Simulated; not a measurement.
# Si4Re2, a composed functional: a self-consistent calculation at fixed positions

Program: an electronic-structure code (development build), plane waves with its own PAW datasets. The cell is strained, with displaced atoms. It was generated, and needn't be a real material.

## Input

Lengths are in Å, energies in eV and positions fractional. Keys for the starting density, mixing and convergence are left out.

```yaml
crystal:
  lattice:
    - [0.003584, 3.204656, -0.002449]
    - [6.354989, 0.007132, -0.004237]
    - [1.593139, 1.607101, -3.916463]
  atoms:
    - { symbol: Si, position: [0.259821, 0.158437, 0.337904] }
    - { symbol: Si, position: [0.3667, 0.607517, 0.347037] }
    - { symbol: Si, position: [0.643667, 0.300348, 0.603237] }
    - { symbol: Si, position: [0.657575, 0.825072, 0.662405] }
    - { symbol: Re, position: [0.956294, 1.7e-05, 0.992431] }
    - { symbol: Re, position: [0.040006, 0.537375, 0.962166] }
kpoints:
  mp_grid: { grid: [6, 3, 5], shift: [0.5, 0.0, 0.0] }
magnetization:
  spin_polarized: false
scf:
  occupations: { method: fermi_dirac }
  lower_state_search: "off"
hamiltonian:
  pseudopotentials: { kind: paw }
  xc: { exchange: b88, correlation: lda }
basis:
  ecutwfc: 420
```

## Result

- Free energy: -24594.4365 eV per cell, -4099.0728 eV per atom (its zero depends on the PAW datasets)
- Energy extrapolated to zero smearing: -24594.3864 eV per cell
- Valence electrons: 46
- k-points at the start of the run: 45
- Spin: not polarised

Electrons near each atom are the smooth valence density's integral over a sphere (radii in Å: Si 1.40, Re 1.40). The spheres may overlap, only waves up to 11 Å⁻¹ are summed, and the values aren't ionic charges.

| Atom | Electrons |
|---|---|
| Si 1 | 4.01 |
| Si 2 | 4.09 |
| Si 3 | 4.11 |
| Si 4 | 4.08 |
| Re 5 | 13.93 |
| Re 6 | 14.15 |

Long-wave Fourier components of the smooth valence density, as the integral over the cell of the density times exp(-iG·r), in electrons:

| h k l | d, Å | Re | Im |
|---|---|---|---|
| 0 1 0 | 5.886 | 0.08 | 2.20 |
| 0 1 1 | 4.036 | -0.47 | 2.02 |
| 0 0 1 | 3.914 | 15.9 | 2.56 |
| 1 0 1 | 2.967 | 14.5 | 2.11 |
| 1 0 0 | 2.964 | 13.8 | 0.04 |
| 0 2 1 | 2.946 | 14.4 | -2.32 |
| 0 2 0 | 2.943 | 13.7 | -4.33 |
| 1 1 1 | 2.818 | -0.90 | 4.04 |
| 1 -1 0 | 2.812 | 0.50 | 2.66 |
| 0 1 -1 | 2.807 | 1.40 | 3.22 |
| 1 1 0 | 2.509 | 0.60 | 4.90 |
| 1 -1 1 | 2.508 | -0.38 | 0.26 |
| 1 2 1 | 2.259 | 11.4 | -0.23 |
| 1 -2 0 | 2.254 | 12.0 | 2.54 |

This state isn't known to be the ground state.
